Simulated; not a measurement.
# AlGa, PBE: a self-consistent calculation at fixed positions

Program: an electronic-structure code (development build), plane waves with its own PAW datasets. The cell is a known structure type with other elements put in, then strained and with its atoms displaced. It was generated, and needn't be a real material.

## Input

Lengths are in Å, energies in eV and positions fractional. Keys for the starting density, mixing and convergence are left out.

```yaml
crystal:
  lattice:
    - [3.109686, -0.020517, -0.002588]
    - [-0.020517, 3.056458, 0.035739]
    - [-0.002588, 0.035739, 3.012647]
  atoms:
    - { symbol: Al, position: [0.901814, 0.966187, 0.999737] }
    - { symbol: Ga, position: [0.504074, 0.436995, 0.510059] }
kpoints:
  mp_grid: { grid: [6, 6, 6], shift: [0.0, 0.0, 0.0] }
magnetization:
  spin_polarized: false
scf:
  occupations: { method: tetrahedron }
  lower_state_search: "off"
hamiltonian:
  pseudopotentials: { kind: paw }
  xc: pbe
basis:
  ecutwfc: 420
```

## Result

- Free energy: -4319.6404 eV per cell, -2159.8202 eV per atom (its zero depends on the PAW datasets)
- Valence electrons: 16
- k-points at the start of the run: 112
- Spin: not polarised

Electrons near each atom are the smooth valence density's integral over a sphere (radii in Å: Al 1.40, Ga 1.40). The spheres may overlap, only waves up to 11 Å⁻¹ are summed, and the values aren't ionic charges.

| Atom | Electrons |
|---|---|
| Al 1 | 2.42 |
| Ga 2 | 12.43 |

Long-wave Fourier components of the smooth valence density, as its integral over the cell times exp(-iG·r), in electrons:

| h k l | d, Å | Re | Im |
|---|---|---|---|
| 1 0 0 | 3.110 | -8.81 | 0.63 |
| 0 1 0 | 3.056 | -7.94 | -3.45 |
| 0 0 1 | 3.012 | -8.60 | 0.59 |
| 1 -1 0 | 2.194 | 6.68 | -3.05 |
| 0 1 1 | 2.171 | 6.87 | 2.38 |
| 1 1 0 | 2.165 | 6.78 | 2.59 |
| 1 0 -1 | 2.165 | 7.26 | 0.23 |
| 1 0 1 | 2.162 | 7.22 | -0.70 |
| 0 1 -1 | 2.120 | 6.34 | 3.17 |
| 1 -1 -1 | 1.789 | -6.04 | 2.14 |
| 1 1 1 | 1.771 | -6.06 | -2.01 |
| 1 -1 1 | 1.758 | -5.63 | 2.81 |
| 1 1 -1 | 1.745 | -5.69 | -2.70 |
| 2 0 0 | 1.555 | 5.46 | -0.41 |

This state isn't known to be the ground state.
